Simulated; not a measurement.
# O8Zr4, r2SCAN: a self-consistent calculation at fixed positions

Program: an electronic-structure code (development build), plane waves with its own PAW datasets. The cell matches entry 8104264 of the Crystallography Open Database, at 1.049 times its volume per atom.

## Input

Lengths are in Å, energies in eV and positions fractional. Keys for the starting density, mixing and convergence are left out.

```yaml
crystal:
  lattice:
    - [5.30443422, 0.0, 0.0]
    - [0.0, 5.35524298, 0.0]
    - [-0.89855287, 0.0, 5.39267887]
  atoms:
    - { symbol: O, position: [0.288, 0.75, 0.21] }
    - { symbol: O, position: [0.712, 0.25, 0.29] }
    - { symbol: O, position: [0.712, 0.25, 0.79] }
    - { symbol: O, position: [0.288, 0.75, 0.71] }
    - { symbol: Zr, position: [0.5, 0.0, 0.5] }
    - { symbol: Zr, position: [0.5, 0.5, 0.0] }
    - { symbol: O, position: [0.2, 0.22, 0.21] }
    - { symbol: O, position: [0.8, 0.72, 0.29] }
    - { symbol: O, position: [0.8, 0.78, 0.79] }
    - { symbol: O, position: [0.2, 0.28, 0.71] }
    - { symbol: Zr, position: [0.0, 0.0, 0.0] }
    - { symbol: Zr, position: [0.0, 0.5, 0.5] }
kpoints:
  mp_grid: { grid: [4, 4, 4], shift: [0.5, 0.5, 0.0] }
magnetization:
  spin_polarized: false
scf:
  occupations: { method: fermi_dirac }
  lower_state_search: "off"
hamiltonian:
  pseudopotentials: { kind: paw }
  xc: r2scan
basis:
  ecutwfc: 500
```

## Result

- Free energy: -21346.8126 eV per cell, -1778.9011 eV per atom (its zero depends on the PAW datasets)
- Energy extrapolated to zero smearing: -21346.8126 eV per cell
- Valence electrons: 96
- k-points at the start of the run: 16
- Spin: not polarised

Electrons near each atom are the smooth valence density's integral over a sphere (radii in Å: O 0.95, Zr 1.40). The spheres may overlap, only waves up to 11 Å⁻¹ are summed, and the values aren't ionic charges.

| Atom | Electrons |
|---|---|
| O 1 | 5.75 |
| O 2 | 5.75 |
| O 3 | 5.75 |
| O 4 | 5.75 |
| Zr 5 | 9.74 |
| Zr 6 | 9.74 |
| O 7 | 5.83 |
| O 8 | 5.83 |
| O 9 | 5.83 |
| O 10 | 5.83 |
| Zr 11 | 10.60 |
| Zr 12 | 10.60 |

Long-wave Fourier components of the smooth valence density, as its integral over the cell times exp(-iG·r), in electrons:

| h k l | d, Å | Re | Im |
|---|---|---|---|
| 1 0 0 | 5.232 | 1.73 | 0.00 |
| 0 1 1 | 3.800 | 1.12 | 0.00 |
| 0 1 -1 | 3.800 | 1.12 | 0.00 |
| 1 1 0 | 3.743 | 0.81 | 0.00 |
| 1 -1 0 | 3.743 | -0.81 | 0.00 |
| 1 1 -1 | 3.259 | 28.9 | 0.00 |
| 1 -1 -1 | 3.259 | 28.9 | 0.00 |
| 1 1 1 | 2.918 | 19.5 | 0.00 |
| 1 -1 1 | 2.918 | 19.5 | 0.00 |
| 0 0 2 | 2.696 | -9.34 | 0.00 |
| 0 2 0 | 2.678 | -12.4 | 0.00 |
| 2 0 0 | 2.616 | -8.33 | 0.00 |
| 1 0 -2 | 2.575 | 14.5 | 0.00 |
| 0 1 2 | 2.408 | 0.07 | 0.00 |

This state isn't known to be the ground state.
